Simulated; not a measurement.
# Al6Pt6, r2SCAN: a self-consistent calculation at fixed positions

Program: an electronic-structure code (development build), plane waves with its own PAW datasets. The cell is a slab in vacuum. It was generated, and needn't be a real material.

## Input

Lengths are in Å, energies in eV and positions fractional. Keys for the starting density, mixing and convergence are left out.

```yaml
crystal:
  lattice:
    - [2.66846, 0.0, 0.0]
    - [-0.005981, 3.432069, 0.0]
    - [0.0, 0.0, 31.68008786]
  atoms:
    - { symbol: Al, position: [0.973586, 0.000528, 0.26830734] }
    - { symbol: Al, position: [0.038388, 0.980118, 0.35160398] }
    - { symbol: Al, position: [0.972227, 0.022879, 0.43835678] }
    - { symbol: Al, position: [0.040177, 0.989313, 0.52386333] }
    - { symbol: Al, position: [0.9997, 0.001678, 0.60770537] }
    - { symbol: Al, position: [0.985371, 0.003622, 0.69301266] }
    - { symbol: Pt, position: [0.507596, 0.49671, 0.31055945] }
    - { symbol: Pt, position: [0.540364, 0.491418, 0.39400726] }
    - { symbol: Pt, position: [0.483022, 0.481231, 0.48102546] }
    - { symbol: Pt, position: [0.535093, 0.449925, 0.56127218] }
    - { symbol: Pt, position: [0.461528, 0.502714, 0.64875504] }
    - { symbol: Pt, position: [0.522406, 0.49572, 0.73169266] }
kpoints:
  mp_grid: { grid: [7, 5, 1], shift: [0.0, 0.0, 0.0] }
magnetization:
  spin_polarized: false
scf:
  occupations: { method: fermi_dirac }
  lower_state_search: "off"
hamiltonian:
  pseudopotentials: { kind: paw }
  xc: r2scan
efield:
  axis: 3
  dipole_correction: true
basis:
  ecutwfc: 500
```

## Result

- Free energy: -78469.1595 eV per cell, -6539.0966 eV per atom (its zero depends on the PAW datasets)
- Energy extrapolated to zero smearing: -78469.0845 eV per cell
- Valence electrons: 126
- k-points at the start of the run: 18
- Spin: not polarised

Electrons near each atom are the smooth valence density's integral over a sphere (radii in Å: Al 1.40, Pt 1.40). The spheres may overlap, only waves up to 11 Å⁻¹ are summed, and the values aren't ionic charges.

| Atom | Electrons |
|---|---|
| Al 1 | 2.36 |
| Al 2 | 3.02 |
| Al 3 | 2.94 |
| Al 4 | 3.20 |
| Al 5 | 2.94 |
| Al 6 | 2.95 |
| Pt 7 | 17.61 |
| Pt 8 | 17.62 |
| Pt 9 | 17.68 |
| Pt 10 | 17.72 |
| Pt 11 | 17.62 |
| Pt 12 | 17.25 |

Long-wave Fourier components of the smooth valence density, as its integral over the cell times exp(-iG·r), in electrons:

| h k l | d, Å | Re | Im |
|---|---|---|---|
| 0 0 1 | 31.680 | -78.9 | 7.74 |
| 0 0 2 | 15.840 | -1.54 | 0.20 |
| 0 0 3 | 10.560 | 25.2 | -7.88 |
| 0 0 4 | 7.920 | 2.81 | -1.20 |
| 0 0 5 | 6.336 | -17.0 | 10.5 |
| 0 0 6 | 5.280 | 1.17 | -1.59 |
| 0 0 7 | 4.526 | 8.20 | -8.02 |
| 0 0 8 | 3.960 | 1.77 | -3.57 |
| 0 0 9 | 3.520 | -7.32 | 16.3 |
| 0 1 0 | 3.432 | -67.2 | -6.28 |
| 0 1 1 | 3.412 | 42.9 | -0.76 |
| 0 1 -1 | 3.412 | 41.2 | 11.7 |
| 0 1 2 | 3.354 | -0.13 | -4.43 |
| 0 1 -2 | 3.354 | 2.60 | -3.25 |

This state isn't known to be the ground state.
